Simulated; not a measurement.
# Ga4Au4Ca4, a composed functional: a self-consistent calculation at fixed positions

Program: an electronic-structure code (development build), plane waves with its own PAW datasets. The cell is strained, with displaced atoms. It was generated, and needn't be a real material.

## Input

Lengths are in Å, energies in eV and positions fractional. Keys for the starting density, mixing and convergence are left out.

```yaml
crystal:
  lattice:
    - [7.161013, 0.058442, -0.187287]
    - [0.036452, 4.611046, 0.083018]
    - [-0.198886, 0.141342, 7.778611]
  atoms:
    - { symbol: Ga, position: [0.198599, 0.231855, 0.076451] }
    - { symbol: Ga, position: [0.323316, 0.729339, 0.581822] }
    - { symbol: Ga, position: [0.663924, 0.259125, 0.426608] }
    - { symbol: Ga, position: [0.832278, 0.751156, 0.910156] }
    - { symbol: Au, position: [0.331887, 0.243193, 0.404157] }
    - { symbol: Au, position: [0.207962, 0.755714, 0.927235] }
    - { symbol: Au, position: [0.772171, 0.281288, 0.090871] }
    - { symbol: Au, position: [0.711573, 0.781682, 0.614773] }
    - { symbol: Ca, position: [0.997408, 0.205859, 0.698362] }
    - { symbol: Ca, position: [0.489037, 0.742551, 0.187239] }
    - { symbol: Ca, position: [0.51761, 0.214834, 0.802337] }
    - { symbol: Ca, position: [0.990009, 0.732829, 0.308114] }
kpoints:
  mp_grid: { grid: [3, 4, 3], shift: [0.0, 0.0, 0.5] }
magnetization:
  spin_polarized: false
scf:
  occupations: { method: fermi_dirac }
  lower_state_search: "off"
hamiltonian:
  pseudopotentials: { kind: paw }
  xc: { exchange: pbe, correlation: lyp }
basis:
  ecutwfc: 420
```

## Result

- Free energy: -74951.3612 eV per cell, -6245.9468 eV per atom (its zero depends on the PAW datasets)
- Energy extrapolated to zero smearing: -74951.2606 eV per cell
- Valence electrons: 168
- k-points at the start of the run: 19
- Spin: not polarised

Electrons near each atom are the smooth valence density's integral over a sphere (radii in Å: Ga 1.40, Au 1.40, Ca 1.40). The spheres may overlap, only waves up to 11 Å⁻¹ are summed, and the values aren't ionic charges.

| Atom | Electrons |
|---|---|
| Ga 1 | 12.11 |
| Ga 2 | 12.01 |
| Ga 3 | 12.23 |
| Ga 4 | 12.23 |
| Au 5 | 18.02 |
| Au 6 | 18.00 |
| Au 7 | 17.93 |
| Au 8 | 18.01 |
| Ca 9 | 8.50 |
| Ca 10 | 8.54 |
| Ca 11 | 8.56 |
| Ca 12 | 8.43 |

Long-wave Fourier components of the smooth valence density, as its integral over the cell times exp(-iG·r), in electrons:

| h k l | d, Å | Re | Im |
|---|---|---|---|
| 0 0 1 | 7.767 | 2.75 | 1.70 |
| 1 0 0 | 7.153 | -7.51 | 1.83 |
| 1 0 -1 | 5.404 | 26.6 | -6.01 |
| 1 0 1 | 5.130 | 16.9 | 2.09 |
| 0 1 0 | 4.608 | 3.06 | 0.39 |
| 0 1 1 | 4.029 | -27.8 | 9.05 |
| 1 1 0 | 3.905 | 1.94 | 6.83 |
| 0 1 -1 | 3.901 | 24.2 | -4.19 |
| 0 0 2 | 3.883 | 22.6 | -2.50 |
| 1 -1 0 | 3.844 | -1.73 | -9.21 |
| 2 0 0 | 3.576 | -41.9 | 4.42 |
| 1 -1 -1 | 3.528 | -3.47 | -6.73 |
| 1 1 1 | 3.493 | 9.41 | -8.50 |
| 1 0 -2 | 3.490 | -16.5 | -7.24 |

This state isn't known to be the ground state.
